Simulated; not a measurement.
# Cd6Y2, r2SCAN: a self-consistent calculation at fixed positions

Program: an electronic-structure code (development build), plane waves with its own PAW datasets. The cell matches entry 1524117 of the Crystallography Open Database, at 0.999 times its volume per atom.

## Input

Lengths are in Å, energies in eV and positions fractional. Keys for the starting density, mixing and convergence are left out.

```yaml
crystal:
  lattice:
    - [3.521253, 5.430848, 0.0]
    - [3.521253, -5.430848, 0.0]
    - [0.0, 0.0, -4.835974]
  atoms:
    - { symbol: Cd, position: [0.8249, 0.1751, 0.75] }
    - { symbol: Cd, position: [0.1751, 0.8249, 0.25] }
    - { symbol: "Y", position: [0.3679, 0.6321, 0.75] }
    - { symbol: "Y", position: [0.6321, 0.3679, 0.25] }
    - { symbol: Cd, position: [0.3079, 0.1179, 0.75] }
    - { symbol: Cd, position: [0.6921, 0.8821, 0.25] }
    - { symbol: Cd, position: [0.1179, 0.3079, 0.25] }
    - { symbol: Cd, position: [0.8821, 0.6921, 0.75] }
kpoints:
  mp_grid: { grid: [3, 3, 4], shift: [0.0, 0.0, 0.0] }
magnetization:
  spin_polarized: false
scf:
  occupations: { method: gaussian, width: 0.0357 }
  lower_state_search: "off"
hamiltonian:
  pseudopotentials: { kind: paw }
  xc: r2scan
basis:
  ecutwfc: 500
```

## Result

- Free energy: -57331.1796 eV per cell, -7166.3975 eV per atom (its zero depends on the PAW datasets)
- Energy extrapolated to zero smearing: -57331.1795 eV per cell
- Valence electrons: 142
- k-points at the start of the run: 12
- Spin: not polarised

Electrons near each atom are the smooth valence density's integral over a sphere (radii in Å: Cd 1.40, Y 1.40). The spheres may overlap, only waves up to 11 Å⁻¹ are summed, and the values aren't ionic charges.

| Atom | Electrons |
|---|---|
| Cd 1 | 18.79 |
| Cd 2 | 18.79 |
| Y 3 | 8.80 |
| Y 4 | 8.80 |
| Cd 5 | 18.82 |
| Cd 6 | 18.82 |
| Cd 7 | 18.82 |
| Cd 8 | 18.82 |

Long-wave Fourier components of the smooth valence density, as its integral over the cell times exp(-iG·r), in electrons:

| h k l | d, Å | Re | Im |
|---|---|---|---|
| 0 1 0 | 5.909 | 18.0 | 0.00 |
| 1 0 0 | 5.909 | 18.0 | 0.00 |
| 1 -1 0 | 5.431 | 3.69 | 0.00 |
| 0 1 1 | 3.743 | 9.79 | 0.00 |
| 0 1 -1 | 3.743 | -9.79 | 0.00 |
| 1 0 1 | 3.743 | -9.79 | 0.00 |
| 1 0 -1 | 3.743 | 9.79 | 0.00 |
| 1 -1 1 | 3.612 | 19.2 | 0.00 |
| 1 -1 -1 | 3.612 | -19.2 | 0.00 |
| 1 1 0 | 3.521 | -11.1 | 0.00 |
| 1 -2 0 | 3.220 | -21.9 | 0.00 |
| 2 -1 0 | 3.220 | -21.9 | 0.00 |
| 0 2 0 | 2.955 | -34.2 | 0.00 |
| 2 0 0 | 2.955 | -34.2 | 0.00 |

This state isn't known to be the ground state.
